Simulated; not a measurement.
# Te2Au2Rb2, PBE: a self-consistent calculation at fixed positions

Program: an electronic-structure code (development build), plane waves with its own PAW datasets. The cell is strained, with displaced atoms. It was generated, and needn't be a real material.

## Input

Lengths are in Å, energies in eV and positions fractional. Keys for the starting density, mixing and convergence are left out.

```yaml
crystal:
  lattice:
    - [6.09487, 0.011464, -0.018594]
    - [0.009807, 5.179616, 0.003177]
    - [-0.022569, 0.004508, 7.342518]
  atoms:
    - { symbol: Te, position: [0.202579, 0.971147, 0.335489] }
    - { symbol: Te, position: [0.731912, 0.945212, 0.703553] }
    - { symbol: Au, position: [0.011701, 0.001179, 0.007643] }
    - { symbol: Au, position: [0.517376, 0.987798, 0.991585] }
    - { symbol: Rb, position: [0.221627, 0.384907, 0.709136] }
    - { symbol: Rb, position: [0.79381, 0.508809, 0.291014] }
kpoints:
  mp_grid: { grid: [3, 4, 3], shift: [0.5, 0.5, 0.0] }
magnetization:
  spin_polarized: false
scf:
  occupations: { method: fermi_dirac }
  lower_state_search: "off"
hamiltonian:
  pseudopotentials: { kind: paw }
  xc: pbe
basis:
  ecutwfc: 420
```

## Result

- Free energy: -46796.4965 eV per cell, -7799.4161 eV per atom (its zero depends on the PAW datasets)
- Energy extrapolated to zero smearing: -46796.4964 eV per cell
- Valence electrons: 88
- k-points at the start of the run: 18
- Spin: not polarised

Electrons near each atom are the smooth valence density's integral over a sphere (radii in Å: Te 1.40, Au 1.40, Rb 1.40). The spheres may overlap, only waves up to 11 Å⁻¹ are summed, and the values aren't ionic charges.

| Atom | Electrons |
|---|---|
| Te 1 | 14.09 |
| Te 2 | 14.15 |
| Au 3 | 17.79 |
| Au 4 | 17.80 |
| Rb 5 | 7.46 |
| Rb 6 | 7.46 |

Long-wave Fourier components of the smooth valence density, as the integral over the cell of the density times exp(-iG·r), in electrons:

| h k l | d, Å | Re | Im |
|---|---|---|---|
| 0 0 1 | 7.342 | 19.4 | 1.48 |
| 1 0 0 | 6.095 | 5.77 | 0.92 |
| 0 1 0 | 5.180 | 45.7 | 3.86 |
| 1 0 -1 | 4.704 | 8.70 | 9.87 |
| 1 0 1 | 4.676 | -13.0 | -3.53 |
| 0 1 1 | 4.235 | 24.7 | 1.80 |
| 0 1 -1 | 4.230 | 20.8 | -2.43 |
| 1 1 0 | 3.954 | -5.91 | -2.38 |
| 1 -1 0 | 3.939 | 5.82 | 0.79 |
| 0 0 2 | 3.671 | 3.55 | 3.86 |
| 1 1 -1 | 3.486 | 24.8 | 14.0 |
| 1 -1 -1 | 3.478 | 26.1 | 0.69 |
| 1 1 1 | 3.477 | -24.3 | -10.3 |
| 1 -1 1 | 3.464 | -29.0 | 7.53 |

This state isn't known to be the ground state.
